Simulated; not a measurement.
# Pd2Th4, PBE: a self-consistent calculation at fixed positions

Program: an electronic-structure code (development build), plane waves with its own PAW datasets. The cell is strained, with displaced atoms. It was generated, and needn't be a real material.

## Input

Lengths are in Å, energies in eV and positions fractional. Keys for the starting density, mixing and convergence are left out.

```yaml
crystal:
  lattice:
    - [0.006576, 0.106731, 5.979122]
    - [3.827689, -3.666693, 2.927661]
    - [3.697874, 3.543455, -2.919532]
  atoms:
    - { symbol: Pd, position: [0.243222, 0.004779, 0.994099] }
    - { symbol: Pd, position: [0.73952, 0.004211, 0.991044] }
    - { symbol: Th, position: [0.646776, 0.514036, 0.817523] }
    - { symbol: Th, position: [0.164766, 0.188049, 0.504402] }
    - { symbol: Th, position: [0.347182, 0.502373, 0.175735] }
    - { symbol: Th, position: [0.832613, 0.827284, 0.489324] }
kpoints:
  mp_grid: { grid: [4, 4, 4], shift: [0.0, 0.5, 0.0] }
magnetization:
  spin_polarized: false
scf:
  occupations: { method: fermi_dirac }
  lower_state_search: "off"
hamiltonian:
  pseudopotentials: { kind: paw }
  xc: pbe
basis:
  ecutwfc: 420
```

## Result

- Free energy: -66883.4321 eV per cell, -11147.2387 eV per atom (its zero depends on the PAW datasets)
- Energy extrapolated to zero smearing: -66883.3149 eV per cell
- Valence electrons: 84
- k-points at the start of the run: 32
- Spin: not polarised

Electrons near each atom are the smooth valence density's integral over a sphere (radii in Å: Pd 1.40, Th 1.40). The spheres may overlap, only waves up to 11 Å⁻¹ are summed, and the values aren't ionic charges.

| Atom | Electrons |
|---|---|
| Pd 1 | 17.34 |
| Pd 2 | 17.34 |
| Th 3 | 8.57 |
| Th 4 | 8.56 |
| Th 5 | 8.57 |
| Th 6 | 8.56 |

Long-wave Fourier components of the smooth valence density, as the integral over the cell of the density times exp(-iG·r), in electrons:

| h k l | d, Å | Re | Im |
|---|---|---|---|
| 0 1 0 | 5.332 | 21.7 | -0.37 |
| 0 0 1 | 5.157 | 21.8 | 1.27 |
| 1 0 0 | 4.711 | -1.63 | -0.12 |
| 1 1 0 | 4.686 | -0.54 | 0.06 |
| 1 0 -1 | 4.672 | -1.05 | 0.08 |
| 1 1 -1 | 4.548 | 0.21 | -0.06 |
| 0 1 1 | 3.761 | 17.7 | 0.78 |
| 0 1 -1 | 3.655 | 17.4 | -1.35 |
| 2 1 -1 | 2.988 | -8.40 | -1.42 |
| 1 -1 -1 | 2.967 | -10.5 | -0.43 |
| 1 -1 0 | 2.950 | 11.4 | 0.70 |
| 1 2 0 | 2.932 | -11.1 | 0.94 |
| 1 1 1 | 2.912 | 10.7 | -0.21 |
| 1 0 1 | 2.893 | -10.5 | -0.41 |

This state isn't known to be the ground state.
